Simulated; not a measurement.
# CuLi5Sn4, PBE: a self-consistent calculation at fixed positions

Program: an electronic-structure code (development build), plane waves with its own PAW datasets. The cell is a known structure type with other elements put in, at an estimated volume. It was generated, and needn't be a real material.

## Input

Lengths are in Å, energies in eV and positions fractional. Keys for the starting density, mixing and convergence are left out.

```yaml
crystal:
  lattice:
    - [4.64030014, 0.0, 0.0]
    - [-2.32014957, 4.01861798, 0.0]
    - [-2.32014957, 1.33953899, 10.41686189]
  atoms:
    - { symbol: Cu, position: [0.499, 0.501, 0.497], spin: 1.0 }
    - { symbol: Li, position: [0.591, 0.409, 0.773] }
    - { symbol: Li, position: [0.939, 0.061, 0.817] }
    - { symbol: Sn, position: [0.7673, 0.2327, 0.3019] }
    - { symbol: Sn, position: [0.6785, 0.3215, 0.0355] }
    - { symbol: Li, position: [0.855, 0.145, 0.565] }
    - { symbol: Sn, position: [0.2213, 0.7787, 0.6639] }
    - { symbol: Li, position: [0.06, 0.94, 0.18] }
    - { symbol: Sn, position: [0.3137, 0.6863, 0.9411] }
    - { symbol: Li, position: [0.138, 0.862, 0.414] }
kpoints:
  mp_grid: { grid: [5, 5, 2], shift: [0.5, 0.5, 0.5] }
magnetization:
  spin_polarized: true
scf:
  occupations: { method: fermi_dirac }
hamiltonian:
  pseudopotentials: { kind: paw }
  xc: pbe
basis:
  ecutwfc: 420
```

## Result

- Free energy: -31746.3460 eV per cell, -3174.6346 eV per atom (its zero depends on the PAW datasets)
- Energy extrapolated to zero smearing: -31746.2813 eV per cell
- Valence electrons: 90
- k-points at the start of the run: 15
- Spin: collinear, with every site's spin moment under 0.01 μB

Electrons near each atom are the smooth valence density's integral over a sphere (radii in Å: Cu 1.40, Li 1.40, Sn 1.40). The spheres may overlap, only waves up to 11 Å⁻¹ are summed, and the values aren't ionic charges.

| Atom | Electrons |
|---|---|
| Cu 1 | 18.14 |
| Li 2 | 2.76 |
| Li 3 | 2.70 |
| Sn 4 | 12.22 |
| Sn 5 | 12.39 |
| Li 6 | 2.79 |
| Sn 7 | 12.31 |
| Li 8 | 2.62 |
| Sn 9 | 12.34 |
| Li 10 | 2.82 |

Long-wave Fourier components of the smooth valence density, as its integral over the cell times exp(-iG·r), in electrons:

| h k l | d, Å | Re | Im |
|---|---|---|---|
| 0 0 1 | 10.417 | -6.65 | 2.78 |
| 0 0 2 | 5.208 | 18.7 | 1.26 |
| 1 0 0 | 3.986 | -16.7 | 1.01 |
| 0 1 0 | 3.986 | -16.7 | -1.01 |
| 1 -1 -1 | 3.986 | -16.7 | -1.01 |
| 0 1 1 | 3.892 | -12.8 | -3.74 |
| 1 0 -1 | 3.892 | -12.8 | 3.74 |
| 1 -1 0 | 3.892 | -12.8 | -3.74 |
| 1 0 1 | 3.574 | 23.8 | 0.58 |
| 0 1 -1 | 3.574 | 23.8 | -0.58 |
| 1 -1 -2 | 3.574 | 23.8 | -0.57 |
| 0 0 3 | 3.472 | 7.46 | 5.27 |
| 0 1 2 | 3.380 | -19.2 | 0.16 |
| 1 0 -2 | 3.380 | -19.2 | -0.16 |

This state isn't known to be the ground state.
